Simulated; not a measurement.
# Ca2H2Cl2, PBEsol with spin-orbit coupling: a self-consistent calculation at fixed positions

Program: an electronic-structure code (development build), plane waves with its own PAW datasets. The cell is strained, with displaced atoms. It was generated, and needn't be a real material.

## Input

Lengths are in Å, energies in eV and positions fractional. Keys for the starting density, mixing and convergence are left out.

```yaml
crystal:
  lattice:
    - [3.914258, 0.001159, -0.020009]
    - [0.001159, 3.862779, -0.013794]
    - [-0.035648, -0.024575, 6.959805]
  atoms:
    - { symbol: Ca, position: [0.007146, 0.575625, 0.163151] }
    - { symbol: Ca, position: [0.512411, 0.075669, 0.855215] }
    - { symbol: H, position: [0.013939, 0.048545, 0.044984] }
    - { symbol: H, position: [0.520444, 0.512078, 0.042198] }
    - { symbol: Cl, position: [0.029603, 0.568283, 0.6858] }
    - { symbol: Cl, position: [0.483628, 0.941078, 0.344659] }
kpoints:
  mp_grid: { grid: [5, 5, 3], shift: [0.5, 0.5, 0.0] }
magnetization:
  noncollinear: true
  spin_orbit: true
scf:
  occupations: { method: fermi_dirac }
hamiltonian:
  pseudopotentials: { kind: paw_fr }
  xc: pbesol
basis:
  ecutwfc: 420
```

## Result

- Free energy: -5748.9539 eV per cell, -958.1590 eV per atom (its zero depends on the PAW datasets)
- Energy extrapolated to zero smearing: -5748.9539 eV per cell
- Valence electrons: 36
- k-points at the start of the run: 38
- Spin: spinor wavefunctions, with every site's spin moment under 0.01 μB

Electrons near each atom are the smooth valence density's integral over a sphere (radii in Å: Ca 1.40, H 0.66, Cl 1.28). The spheres may overlap, only waves up to 11 Å⁻¹ are summed, and the values aren't ionic charges.

| Atom | Electrons |
|---|---|
| Ca 1 | 8.58 |
| Ca 2 | 8.41 |
| H 3 | 0.69 |
| H 4 | 0.69 |
| Cl 5 | 6.19 |
| Cl 6 | 6.22 |

Long-wave Fourier components of the smooth valence density, as its integral over the cell times exp(-iG·r), in electrons:

| h k l | d, Å | Re | Im |
|---|---|---|---|
| 0 0 1 | 6.959 | 5.78 | -0.60 |
| 1 0 0 | 3.914 | -0.04 | -1.12 |
| 0 1 0 | 3.863 | 0.05 | 3.47 |
| 0 0 2 | 3.480 | -7.37 | 0.49 |
| 1 0 -1 | 3.427 | 0.43 | 3.66 |
| 1 0 1 | 3.397 | -0.08 | -2.20 |
| 0 1 -1 | 3.388 | -4.51 | -4.29 |
| 0 1 1 | 3.367 | 4.01 | 0.35 |
| 1 1 0 | 2.750 | -12.7 | 5.23 |
| 1 -1 0 | 2.749 | -13.9 | -3.97 |
| 1 0 -2 | 2.614 | -1.30 | 14.4 |
| 0 1 -2 | 2.595 | -2.31 | -14.2 |
| 1 0 2 | 2.587 | -2.58 | -13.1 |
| 0 1 2 | 2.576 | 5.61 | 10.4 |

This state isn't known to be the ground state.
